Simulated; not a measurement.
# YOs2B2, r2SCAN: a self-consistent calculation at fixed positions

Program: an electronic-structure code (development build), plane waves with its own PAW datasets. The cell is a known structure type with other elements put in, at an estimated volume. It was generated, and needn't be a real material.

## Input

Lengths are in Å, energies in eV and positions fractional. Keys for the starting density, mixing and convergence are left out.

```yaml
crystal:
  lattice:
    - [0.0, 3.76553, 0.0]
    - [3.76553, 0.0, 0.0]
    - [1.882765, 1.882765, -4.604639]
  atoms:
    - { symbol: "Y", position: [0.0, 0.0, 0.0] }
    - { symbol: Os, position: [0.75, 0.25, 0.5] }
    - { symbol: Os, position: [0.25, 0.75, 0.5] }
    - { symbol: B, position: [0.375, 0.375, 0.25] }
    - { symbol: B, position: [0.625, 0.625, 0.75] }
kpoints:
  mp_grid: { grid: [5, 5, 4], shift: [0.5, 0.5, 0.0] }
magnetization:
  spin_polarized: false
scf:
  occupations: { method: gaussian, width: 0.0187 }
  lower_state_search: "off"
hamiltonian:
  pseudopotentials: { kind: paw }
  xc: r2scan
basis:
  ecutwfc: 500
```

## Result

- Free energy: -26969.8716 eV per cell, -5393.9743 eV per atom (its zero depends on the PAW datasets)
- Energy extrapolated to zero smearing: -26969.8714 eV per cell
- Valence electrons: 49
- k-points at the start of the run: 33
- Spin: not polarised

Electrons near each atom are the smooth valence density's integral over a sphere (radii in Å: Y 1.40, Os 1.40, B 1.15). The spheres may overlap, only waves up to 11 Å⁻¹ are summed, and the values aren't ionic charges.

| Atom | Electrons |
|---|---|
| Y 1 | 9.04 |
| Os 2 | 15.41 |
| Os 3 | 15.41 |
| B 4 | 3.07 |
| B 5 | 3.07 |

Long-wave Fourier components of the smooth valence density, as its integral over the cell times exp(-iG·r), in electrons:

| h k l | d, Å | Re | Im |
|---|---|---|---|
| 0 0 1 | 4.605 | -17.3 | 0.00 |
| 0 1 0 | 3.485 | 3.77 | 0.00 |
| 0 1 1 | 3.485 | 3.76 | 0.00 |
| 1 0 0 | 3.485 | 3.77 | 0.00 |
| 1 0 1 | 3.485 | 3.76 | 0.00 |
| 1 1 1 | 2.663 | -9.10 | 0.00 |
| 1 -1 0 | 2.663 | -9.10 | 0.00 |
| 0 1 2 | 2.379 | 5.07 | 0.00 |
| 0 1 -1 | 2.379 | 5.07 | 0.00 |
| 1 0 2 | 2.379 | 5.07 | 0.00 |
| 1 0 -1 | 2.379 | 5.07 | 0.00 |
| 1 1 0 | 2.305 | 16.6 | 0.00 |
| 1 1 2 | 2.305 | 16.6 | 0.00 |
| 1 -1 1 | 2.305 | 16.6 | 0.00 |

This state isn't known to be the ground state.
